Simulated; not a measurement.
# Si4O8, a composed functional: a self-consistent calculation at fixed positions

Program: an electronic-structure code (development build), plane waves with its own PAW datasets. The cell matches entry 9009687 of the Crystallography Open Database, at 0.971 times its volume per atom.

## Input

Lengths are in Å, energies in eV and positions fractional. Keys for the starting density, mixing and convergence are left out.

```yaml
crystal:
  lattice:
    - [4.9390613, 0.0, 0.0]
    - [0.0, 4.9390613, 0.0]
    - [0.0, 0.0, 6.90173337]
  atoms:
    - { symbol: Si, position: [0.2949, 0.2949, 0.0] }
    - { symbol: Si, position: [0.2051, 0.7949, 0.25] }
    - { symbol: Si, position: [0.7051, 0.7051, 0.5] }
    - { symbol: Si, position: [0.7949, 0.2051, 0.75] }
    - { symbol: O, position: [0.2416, 0.0968, 0.1747] }
    - { symbol: O, position: [0.4032, 0.7416, 0.4247] }
    - { symbol: O, position: [0.7584, 0.9032, 0.6747] }
    - { symbol: O, position: [0.5968, 0.2584, 0.9247] }
    - { symbol: O, position: [0.7416, 0.4032, 0.5753] }
    - { symbol: O, position: [0.9032, 0.7584, 0.3253] }
    - { symbol: O, position: [0.2584, 0.5968, 0.0753] }
    - { symbol: O, position: [0.0968, 0.2416, 0.8253] }
kpoints:
  mp_grid: { grid: [4, 4, 3], shift: [0.0, 0.0, 0.5] }
magnetization:
  spin_polarized: false
scf:
  occupations: { method: fermi_dirac }
  lower_state_search: "off"
hamiltonian:
  pseudopotentials: { kind: paw }
  xc: { exchange: { b88: 0.84, slater: 0.16 }, correlation: pbe }
basis:
  ecutwfc: 420
```

## Result

- Free energy: -7060.9055 eV per cell, -588.4088 eV per atom (its zero depends on the PAW datasets)
- Energy extrapolated to zero smearing: -7060.9055 eV per cell
- Valence electrons: 64
- k-points at the start of the run: 12
- Spin: not polarised

Electrons near each atom are the smooth valence density's integral over a sphere (radii in Å: Si 1.40, O 0.95). The spheres may overlap, only waves up to 11 Å⁻¹ are summed, and the values aren't ionic charges.

| Atom | Electrons |
|---|---|
| Si 1 | 8.02 |
| Si 2 | 8.02 |
| Si 3 | 8.02 |
| Si 4 | 8.02 |
| O 5 | 6.04 |
| O 6 | 6.04 |
| O 7 | 6.04 |
| O 8 | 6.04 |
| O 9 | 6.04 |
| O 10 | 6.04 |
| O 11 | 6.04 |
| O 12 | 6.04 |

Long-wave Fourier components of the smooth valence density, as its integral over the cell times exp(-iG·r), in electrons:

| h k l | d, Å | Re | Im |
|---|---|---|---|
| 0 1 1 | 4.016 | 14.6 | -14.6 |
| 0 1 -1 | 4.016 | -14.6 | -14.6 |
| 1 0 1 | 4.016 | -14.6 | -14.6 |
| 1 0 -1 | 4.016 | 14.6 | -14.6 |
| 1 1 0 | 3.492 | 2.07 | 0.00 |
| 1 -1 0 | 3.492 | 2.07 | 0.00 |
| 1 1 1 | 3.116 | 0.00 | 6.88 |
| 1 1 -1 | 3.116 | 0.00 | 6.88 |
| 1 -1 1 | 3.116 | -6.88 | 0.00 |
| 1 -1 -1 | 3.116 | 6.88 | 0.00 |
| 0 1 2 | 2.829 | -9.83 | 0.00 |
| 0 1 -2 | 2.829 | -9.83 | 0.00 |
| 1 0 2 | 2.829 | -9.83 | 0.00 |
| 1 0 -2 | 2.829 | -9.83 | 0.00 |

This state isn't known to be the ground state.
